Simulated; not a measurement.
# K2ScF6Na, PBE: a self-consistent calculation at fixed positions

Program: an electronic-structure code (development build), plane waves with its own PAW datasets. The cell is strained, with displaced atoms. It was generated, and needn't be a real material.

## Input

Lengths are in Å, energies in eV and positions fractional. Keys for the starting density, mixing and convergence are left out.

```yaml
crystal:
  lattice:
    - [0.05953, 4.231398, 4.132613]
    - [4.160416, 0.000813, 4.19133]
    - [4.151288, 4.280987, 0.009942]
  atoms:
    - { symbol: K, position: [0.271456, 0.284074, 0.233576] }
    - { symbol: K, position: [0.778599, 0.757221, 0.731076] }
    - { symbol: Sc, position: [0.03097, 0.986849, 0.956029] }
    - { symbol: F, position: [0.766662, 0.231616, 0.231746] }
    - { symbol: F, position: [0.259126, 0.769809, 0.227971] }
    - { symbol: F, position: [0.226885, 0.745199, 0.786525] }
    - { symbol: F, position: [0.721254, 0.250047, 0.803692] }
    - { symbol: F, position: [0.232839, 0.209609, 0.771687] }
    - { symbol: F, position: [0.743144, 0.770921, 0.262279] }
    - { symbol: Na, position: [0.523837, 0.493639, 0.45749] }
kpoints:
  mp_grid: { grid: [4, 4, 4], shift: [0.0, 0.0, 0.0] }
magnetization:
  spin_polarized: false
scf:
  occupations: { method: fermi_dirac }
  lower_state_search: "off"
hamiltonian:
  pseudopotentials: { kind: paw }
  xc: pbe
basis:
  ecutwfc: 420
```

## Result

- Free energy: -11562.6226 eV per cell, -1156.2623 eV per atom (its zero depends on the PAW datasets)
- Energy extrapolated to zero smearing: -11562.6226 eV per cell
- Valence electrons: 80
- k-points at the start of the run: 36
- Spin: not polarised

Electrons near each atom are the smooth valence density's integral over a sphere (radii in Å: K 1.40, Sc 1.40, F 0.96, Na 1.40). The spheres may overlap, only waves up to 11 Å⁻¹ are summed, and the values aren't ionic charges.

| Atom | Electrons |
|---|---|
| K 1 | 7.84 |
| K 2 | 7.82 |
| Sc 3 | 11.19 |
| F 4 | 6.74 |
| F 5 | 6.72 |
| F 6 | 6.83 |
| F 7 | 6.73 |
| F 8 | 6.80 |
| F 9 | 6.72 |
| Na 10 | 8.72 |

Long-wave Fourier components of the smooth valence density, as its integral over the cell times exp(-iG·r), in electrons:

| h k l | d, Å | Re | Im |
|---|---|---|---|
| 1 1 1 | 4.853 | 6.00 | -0.03 |
| 0 1 0 | 4.851 | 3.31 | 0.65 |
| 0 0 1 | 4.835 | 6.15 | -0.49 |
| 1 0 0 | 4.760 | 1.29 | -0.35 |
| 1 0 1 | 4.255 | 15.1 | 1.72 |
| 1 1 0 | 4.156 | 15.7 | 1.40 |
| 0 1 1 | 4.125 | 14.1 | 2.41 |
| 0 1 -1 | 2.991 | 12.1 | -5.91 |
| 1 1 2 | 2.980 | 11.6 | 6.28 |
| 2 1 1 | 2.956 | 11.6 | -3.50 |
| 1 2 1 | 2.953 | 11.8 | -4.04 |
| 1 -1 0 | 2.944 | 11.5 | -3.87 |
| 1 0 -1 | 2.904 | 10.0 | -9.22 |
| 1 0 2 | 2.566 | -1.70 | -0.14 |

This state isn't known to be the ground state.
